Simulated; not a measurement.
# Ba4Pd4, a composed functional: a self-consistent calculation at fixed positions

Program: an electronic-structure code (development build), plane waves with its own PAW datasets. The cell is a slab in vacuum. It was generated, and needn't be a real material.

## Input

Lengths are in Å, energies in eV and positions fractional. Keys for the starting density, mixing and convergence are left out.

```yaml
crystal:
  lattice:
    - [9.236421, 0.0, 0.0]
    - [1.360471, 7.076269, 0.0]
    - [0.0, 0.0, 32.02192385]
  atoms:
    - { symbol: Ba, position: [0.531923, 0.895854, 0.36616951] }
    - { symbol: Ba, position: [0.353474, 0.112152, 0.65501639] }
    - { symbol: Ba, position: [0.227835, 0.416701, 0.44360613] }
    - { symbol: Ba, position: [0.061232, 0.666888, 0.73455686] }
    - { symbol: Pd, position: [0.965616, 0.060147, 0.26544314] }
    - { symbol: Pd, position: [0.787571, 0.263877, 0.53855924] }
    - { symbol: Pd, position: [0.961374, 0.539039, 0.2733462] }
    - { symbol: Pd, position: [0.771944, 0.807716, 0.54732377] }
kpoints:
  mp_grid: { grid: [2, 3, 1], shift: [0.5, 0.5, 0.0] }
magnetization:
  spin_polarized: false
scf:
  occupations: { method: fermi_dirac, width: 0.0294 }
  lower_state_search: "off"
hamiltonian:
  pseudopotentials: { kind: paw }
  xc: { exchange: { slater: 0.39, b88: 0.61 }, correlation: lyp }
efield:
  axis: 3
  dipole_correction: true
basis:
  ecutwfc: 420
```

## Result

- Free energy: -51095.1104 eV per cell, -6386.8888 eV per atom (its zero depends on the PAW datasets)
- Energy extrapolated to zero smearing: -51095.0597 eV per cell
- Valence electrons: 112
- k-points at the start of the run: 3
- Spin: not polarised

Electrons near each atom are the smooth valence density's integral over a sphere (radii in Å: Ba 1.40, Pd 1.40). The spheres may overlap, only waves up to 11 Å⁻¹ are summed, and the values aren't ionic charges.

| Atom | Electrons |
|---|---|
| Ba 1 | 7.20 |
| Ba 2 | 7.20 |
| Ba 3 | 7.20 |
| Ba 4 | 7.21 |
| Pd 5 | 16.88 |
| Pd 6 | 16.90 |
| Pd 7 | 16.88 |
| Pd 8 | 16.90 |

Long-wave Fourier components of the smooth valence density, as the integral over the cell of the density times exp(-iG·r), in electrons:

| h k l | d, Å | Re | Im |
|---|---|---|---|
| 0 0 1 | 32.022 | -61.2 | -18.9 |
| 0 0 2 | 16.011 | -10.6 | -4.99 |
| 0 0 3 | 10.674 | 2.33 | 38.4 |
| 1 0 0 | 9.070 | 35.6 | 25.2 |
| 1 0 1 | 8.727 | 1.93 | -45.2 |
| 1 0 -1 | 8.727 | -9.54 | -0.58 |
| 0 0 4 | 8.005 | 40.8 | -30.7 |
| 1 0 2 | 7.892 | -18.0 | 21.2 |
| 1 0 -2 | 7.892 | -42.8 | 19.7 |
| 0 1 0 | 7.076 | 5.24 | -0.69 |
| 1 0 3 | 6.912 | -39.6 | 8.49 |
| 1 0 -3 | 6.912 | 36.4 | -52.0 |
| 0 1 1 | 6.910 | -7.26 | 4.65 |
| 0 1 -1 | 6.910 | -1.05 | 2.98 |

This state isn't known to be the ground state.
